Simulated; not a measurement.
# S7As2Hg2, PBE: a self-consistent calculation at fixed positions

Program: an electronic-structure code (development build), plane waves with its own PAW datasets. The cell is a known structure type with other elements put in, then strained and with its atoms displaced. It was generated, and needn't be a real material.

## Input

Lengths are in Å, energies in eV and positions fractional. Keys for the starting density, mixing and convergence are left out.

```yaml
crystal:
  lattice:
    - [0.00308, 5.892133, -0.022824]
    - [5.501414, -2.943189, 0.019916]
    - [1.952785, 0.031957, -8.014152]
  atoms:
    - { symbol: S, position: [0.802177, 0.078172, 0.752621] }
    - { symbol: S, position: [0.760811, 0.972345, 0.236887] }
    - { symbol: S, position: [0.625113, 0.522244, 0.637096] }
    - { symbol: S, position: [0.085378, 0.483279, 0.361579] }
    - { symbol: As, position: [0.898889, 0.817381, 0.710138] }
    - { symbol: As, position: [0.084932, 0.185745, 0.288168] }
    - { symbol: Hg, position: [0.209331, 0.413478, 0.811198] }
    - { symbol: Hg, position: [0.797497, 0.567708, 0.196802] }
    - { symbol: S, position: [0.129224, 0.739306, 0.894927] }
    - { symbol: S, position: [0.373032, 0.25414, 0.10152] }
    - { symbol: S, position: [0.216597, 0.004197, 0.488579] }
kpoints:
  mp_grid: { grid: [4, 4, 3], shift: [0.0, 0.5, 0.5] }
magnetization:
  spin_polarized: false
scf:
  occupations: { method: gaussian, width: 0.0654 }
  lower_state_search: "off"
hamiltonian:
  pseudopotentials: { kind: paw }
  xc: pbe
basis:
  ecutwfc: 420
```

## Result

- Free energy: -43651.5036 eV per cell, -3968.3185 eV per atom (its zero depends on the PAW datasets)
- Energy extrapolated to zero smearing: -43651.5036 eV per cell
- Valence electrons: 112
- k-points at the start of the run: 24
- Spin: not polarised

Electrons near each atom are the smooth valence density's integral over a sphere (radii in Å: S 1.32, As 1.40, Hg 1.40). The spheres may overlap, only waves up to 11 Å⁻¹ are summed, and the values aren't ionic charges.

| Atom | Electrons |
|---|---|
| S 1 | 5.48 |
| S 2 | 5.80 |
| S 3 | 5.51 |
| S 4 | 5.52 |
| As 5 | 14.93 |
| As 6 | 15.40 |
| Hg 7 | 18.60 |
| Hg 8 | 18.57 |
| S 9 | 5.36 |
| S 10 | 5.41 |
| S 11 | 5.43 |

Long-wave Fourier components of the smooth valence density, as its integral over the cell times exp(-iG·r), in electrons:

| h k l | d, Å | Re | Im |
|---|---|---|---|
| 0 0 1 | 8.017 | 3.02 | -0.69 |
| 0 1 0 | 5.348 | -15.8 | -3.23 |
| 1 -1 0 | 5.163 | 29.3 | -0.66 |
| 1 0 0 | 5.159 | 33.6 | -0.28 |
| 0 1 1 | 5.029 | -22.5 | -0.65 |
| 1 0 1 | 4.597 | 8.74 | -3.95 |
| 1 -1 -1 | 4.568 | 9.38 | -2.26 |
| 1 -1 1 | 4.144 | -15.8 | 2.85 |
| 1 0 -1 | 4.119 | -14.3 | -0.09 |
| 0 1 -1 | 4.033 | -0.11 | -1.45 |
| 0 0 2 | 4.008 | -45.9 | 1.02 |
| 0 1 2 | 3.646 | 21.9 | 0.94 |
| 1 0 2 | 3.368 | 5.34 | -2.62 |
| 1 -1 -2 | 3.344 | 6.48 | -1.55 |

This state isn't known to be the ground state.
